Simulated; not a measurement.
# YbPr, a composed functional: a self-consistent calculation at fixed positions

Program: an electronic-structure code (development build), plane waves with its own PAW datasets. The cell is a known structure type with other elements put in, at an estimated volume. It was generated, and needn't be a real material.

## Input

Lengths are in Å, energies in eV and positions fractional. Keys for the starting density, mixing and convergence are left out.

```yaml
crystal:
  lattice:
    - [3.80088405, 0.0, 0.0]
    - [0.0, 3.80088405, 0.0]
    - [0.0, 0.0, 3.80088405]
  atoms:
    - { symbol: Yb, position: [0.0, 0.0, 0.0], spin: 1.0 }
    - { symbol: Pr, position: [0.5, 0.5, 0.5], spin: 2.0 }
kpoints:
  mp_grid: { grid: [5, 5, 5], shift: [0, 0, 0] }
magnetization:
  spin_polarized: true
scf:
  occupations: { method: gaussian, width: 0.0103 }
hamiltonian:
  pseudopotentials: { kind: paw }
  xc:
    exchange: pbe
    correlation: pbe
    exx: { coeff: 0.287, omega: 0.337 }
basis:
  ecutwfc: 420
```

## Result

- Free energy: -20730.9955 eV per cell, -10365.4977 eV per atom (its zero depends on the PAW datasets)
- Energy extrapolated to zero smearing: -20730.9954 eV per cell
- Valence electrons: 37
- k-points at the start of the run: 10
- Spin: collinear
- Total spin moment of the cell: about 2.0 μB

Electrons near each atom are the smooth valence density's integral over a sphere (radii in Å: Yb 1.40, Pr 1.40). The spheres may overlap, only waves up to 11 Å⁻¹ are summed, and the values aren't ionic charges. The spin moments are the program's own, from other spheres that don't overlap.

| Atom | Electrons | Spin moment, μB |
|---|---|---|
| Yb 1 | 22.28 | -0.01 |
| Pr 2 | 10.55 | 2.02 |

Long-wave Fourier components of the smooth valence density, as its integral over the cell times exp(-iG·r), in electrons:

| h k l | d, Å | Re | Im |
|---|---|---|---|
| 0 0 1 | 3.801 | 11.2 | 0.00 |
| 0 1 0 | 3.801 | 11.2 | 0.00 |
| 1 0 0 | 3.801 | 11.2 | 0.00 |
| 0 1 1 | 2.688 | 20.0 | 0.00 |
| 0 1 -1 | 2.688 | 20.0 | 0.00 |
| 1 0 1 | 2.688 | 20.0 | 0.00 |
| 1 0 -1 | 2.688 | 20.0 | 0.00 |
| 1 1 0 | 2.688 | 20.0 | 0.00 |
| 1 -1 0 | 2.688 | 20.0 | 0.00 |
| 1 1 1 | 2.194 | 10.0 | 0.00 |
| 1 1 -1 | 2.194 | 10.1 | 0.00 |
| 1 -1 1 | 2.194 | 10.1 | 0.00 |
| 1 -1 -1 | 2.194 | 10.1 | 0.00 |
| 0 0 2 | 1.900 | 13.5 | 0.00 |

This state isn't known to be the ground state. An open f shell has many self-consistent states, and a run often ends in a higher one.
